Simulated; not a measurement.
# Be8Ni2, PBE +U: a self-consistent calculation at fixed positions

Program: an electronic-structure code (development build), plane waves with its own PAW datasets. The cell is a known structure type with other elements put in, at an estimated volume. It was generated, and needn't be a real material.

## Input

Lengths are in Å, energies in eV and positions fractional. Keys for the starting density, mixing and convergence are left out.

```yaml
crystal:
  lattice:
    - [3.488804, 0.0, 0.0]
    - [0.0, 3.488804, 0.0]
    - [0.0, 0.0, 7.300703]
  atoms:
    - { symbol: Be, position: [0.0, 0.0, 0.0] }
    - { symbol: Be, position: [0.5, 0.5, 0.0] }
    - { symbol: Be, position: [0.0, 0.5, 0.481] }
    - { symbol: Be, position: [0.5, 0.0, 0.519] }
    - { symbol: Ni, position: [0.0, 0.5, 0.169], spin: 2.0 }
    - { symbol: Ni, position: [0.5, 0.0, 0.831], spin: 2.0 }
    - { symbol: Be, position: [0.0, 0.0, 0.304] }
    - { symbol: Be, position: [0.5, 0.5, 0.304] }
    - { symbol: Be, position: [0.5, 0.5, 0.696] }
    - { symbol: Be, position: [0.0, 0.0, 0.696] }
kpoints:
  mp_grid: { grid: [5, 5, 3], shift: [0.5, 0.5, 0.5] }
magnetization:
  spin_polarized: true
scf:
  occupations: { method: fermi_dirac, width: 0.1121 }
hamiltonian:
  pseudopotentials: { kind: paw }
  xc: pbe
  hubbard:
    sites: [{ species: Ni, l: d, u_eff: 5.17 }]
    projectors: all-electron-ortho-atomic
basis:
  ecutwfc: 420
```

## Result

- Free energy: -12416.0192 eV per cell, -1241.6019 eV per atom (its zero depends on the PAW datasets)
- Energy extrapolated to zero smearing: -12415.9483 eV per cell
- Valence electrons: 52
- k-points at the start of the run: 12
- Spin: collinear, with every site's spin moment under 0.01 μB

Electrons near each atom are the smooth valence density's integral over a sphere (radii in Å: Be 1.31, Ni 1.38). The spheres may overlap, only waves up to 11 Å⁻¹ are summed, and the values aren't ionic charges.

| Atom | Electrons |
|---|---|
| Be 1 | 2.44 |
| Be 2 | 2.44 |
| Be 3 | 2.29 |
| Be 4 | 2.29 |
| Ni 5 | 18.63 |
| Ni 6 | 18.63 |
| Be 7 | 2.59 |
| Be 8 | 2.59 |
| Be 9 | 2.59 |
| Be 10 | 2.59 |

Long-wave Fourier components of the smooth valence density, as its integral over the cell times exp(-iG·r), in electrons:

| h k l | d, Å | Re | Im |
|---|---|---|---|
| 0 0 1 | 7.301 | 14.5 | 0.00 |
| 0 0 2 | 3.650 | -15.0 | 0.00 |
| 0 1 1 | 3.148 | 0.00 | 24.7 |
| 0 1 -1 | 3.148 | 0.00 | -24.7 |
| 1 0 1 | 3.148 | 0.00 | -24.7 |
| 1 0 -1 | 3.148 | 0.00 | 24.7 |
| 0 1 2 | 2.522 | 0.00 | 20.9 |
| 0 1 -2 | 2.522 | 0.00 | -20.9 |
| 1 0 2 | 2.522 | 0.00 | -20.9 |
| 1 0 -2 | 2.522 | 0.00 | 20.9 |
| 1 1 0 | 2.467 | -23.4 | 0.00 |
| 1 -1 0 | 2.467 | -23.4 | 0.00 |
| 0 0 3 | 2.434 | -23.4 | 0.00 |
| 1 1 1 | 2.337 | -10.9 | 0.00 |

This state isn't known to be the ground state.
